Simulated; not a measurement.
# Te4CdAl2, revPBE: a self-consistent calculation at fixed positions

Program: an electronic-structure code (development build), plane waves with its own PAW datasets. The cell matches entry 1537370 of the Crystallography Open Database, at 0.987 times its volume per atom.

## Input

Lengths are in Å, energies in eV and positions fractional. Keys for the starting density, mixing and convergence are left out.

```yaml
crystal:
  lattice:
    - [0.0, 5.984724, 0.0]
    - [5.984724, 0.0, 0.0]
    - [2.992362, 2.992362, -6.078313]
  atoms:
    - { symbol: Te, position: [0.375, 0.375, 0.75] }
    - { symbol: Te, position: [0.625, 0.125, 0.25] }
    - { symbol: Te, position: [0.875, 0.875, 0.75] }
    - { symbol: Te, position: [0.125, 0.625, 0.25] }
    - { symbol: Cd, position: [0.0, 0.0, 0.0] }
    - { symbol: Al, position: [0.75, 0.25, 0.5] }
    - { symbol: Al, position: [0.5, 0.5, 0.0] }
kpoints:
  mp_grid: { grid: [4, 4, 3], shift: [0.5, 0.5, 0.0] }
magnetization:
  spin_polarized: false
scf:
  occupations: { method: fermi_dirac }
  lower_state_search: "off"
hamiltonian:
  pseudopotentials: { kind: paw }
  xc: revpbe
basis:
  ecutwfc: 420
```

## Result

- Free energy: -37286.9045 eV per cell, -5326.7006 eV per atom (its zero depends on the PAW datasets)
- Energy extrapolated to zero smearing: -37286.9045 eV per cell
- Valence electrons: 90
- k-points at the start of the run: 24
- Spin: not polarised

Electrons near each atom are the smooth valence density's integral over a sphere (radii in Å: Te 1.40, Cd 1.40, Al 1.40). The spheres may overlap, only waves up to 11 Å⁻¹ are summed, and the values aren't ionic charges.

| Atom | Electrons |
|---|---|
| Te 1 | 14.28 |
| Te 2 | 14.28 |
| Te 3 | 14.28 |
| Te 4 | 14.28 |
| Cd 5 | 19.05 |
| Al 6 | 2.13 |
| Al 7 | 2.12 |

Long-wave Fourier components of the smooth valence density, as its integral over the cell times exp(-iG·r), in electrons:

| h k l | d, Å | Re | Im |
|---|---|---|---|
| 0 0 1 | 6.078 | 17.8 | 0.00 |
| 0 1 0 | 5.369 | 15.6 | -1.65 |
| 0 1 1 | 5.369 | 15.6 | 1.65 |
| 1 0 0 | 5.369 | 15.6 | 1.65 |
| 1 0 1 | 5.369 | 15.6 | -1.65 |
| 1 1 1 | 4.232 | 15.9 | 0.00 |
| 1 -1 0 | 4.232 | 15.9 | 0.00 |
| 1 1 0 | 3.473 | 16.3 | 42.4 |
| 1 1 2 | 3.473 | 16.3 | -42.4 |
| 1 -1 1 | 3.473 | 16.3 | 42.4 |
| 1 -1 -1 | 3.473 | 16.3 | -42.4 |
| 0 1 2 | 3.355 | 13.7 | -0.55 |
| 0 1 -1 | 3.355 | 13.7 | 0.55 |
| 1 0 2 | 3.355 | 13.7 | 0.55 |

This state isn't known to be the ground state.
